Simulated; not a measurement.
# F6AgGe, PBE0: a self-consistent calculation at fixed positions

Program: an electronic-structure code (development build), plane waves with its own PAW datasets. The cell is a known structure type with other elements put in, then strained and with its atoms displaced. It was generated, and needn't be a real material.

## Input

Lengths are in Å, energies in eV and positions fractional. Keys for the starting density, mixing and convergence are left out.

```yaml
crystal:
  lattice:
    - [4.933167, 0.070121, -0.108373]
    - [-2.335392, 4.311576, 0.116922]
    - [-0.074161, -2.522063, 4.812605]
  atoms:
    - { symbol: F, position: [0.273454, 0.87862, 0.770294] }
    - { symbol: F, position: [0.741054, 0.09922, 0.221721] }
    - { symbol: F, position: [0.555828, 0.420571, 0.734414] }
    - { symbol: F, position: [0.400519, 0.533167, 0.225214] }
    - { symbol: F, position: [0.845384, 0.117477, 0.716126] }
    - { symbol: F, position: [0.154889, 0.895283, 0.285399] }
    - { symbol: Ag, position: [0.998093, 0.993129, 0.013479] }
    - { symbol: Ge, position: [0.448793, 0.018723, 0.520073] }
kpoints:
  mp_grid: { grid: [3, 3, 2], shift: [0, 0, 0] }
magnetization:
  spin_polarized: false
scf:
  occupations: { method: fermi_dirac }
hamiltonian:
  pseudopotentials: { kind: paw }
  xc: pbe0
basis:
  ecutwfc: 420
```

## Result

The hybrid ran on the mesh above. Its free energy and density were then corrected to a 4×5×4 mesh, by adding the change that a PBE run showed between the two meshes.

- Free energy: -16733.6030 eV per cell, -2091.7004 eV per atom (its zero depends on the PAW datasets)
- Valence electrons: 75
- k-points at the start of the run: 10
- Spin: not polarised

Electrons near each atom are the smooth valence density's integral over a sphere (radii in Å: F 0.96, Ag 1.40, Ge 1.40). The spheres may overlap, only waves up to 11 Å⁻¹ are summed, and the values aren't ionic charges.

| Atom | Electrons |
|---|---|
| F 1 | 6.78 |
| F 2 | 6.76 |
| F 3 | 6.85 |
| F 4 | 6.70 |
| F 5 | 6.72 |
| F 6 | 6.96 |
| Ag 7 | 18.41 |
| Ge 8 | 15.21 |

Long-wave Fourier components of the smooth valence density, as its integral over the cell times exp(-iG·r), in electrons:

| h k l | d, Å | Re | Im |
|---|---|---|---|
| 0 0 1 | 4.847 | 4.00 | 0.16 |
| 1 0 0 | 4.216 | -0.56 | -4.65 |
| 1 -1 0 | 4.106 | 3.41 | -3.95 |
| 0 1 -1 | 4.046 | -1.25 | 2.34 |
| 0 1 0 | 3.879 | 32.0 | -2.03 |
| 1 0 -1 | 3.702 | 24.9 | 6.67 |
| 1 -1 1 | 3.541 | 28.0 | 1.53 |
| 1 -1 -1 | 2.840 | 14.1 | 8.28 |
| 1 0 1 | 2.833 | 16.2 | -0.60 |
| 0 1 -2 | 2.664 | 19.5 | 2.62 |
| 1 1 -1 | 2.541 | 11.3 | 4.20 |
| 0 1 1 | 2.524 | 5.18 | 1.81 |
| 2 -1 0 | 2.464 | 0.10 | 5.98 |
| 1 -2 1 | 2.441 | 3.39 | 1.81 |

This state isn't known to be the ground state.
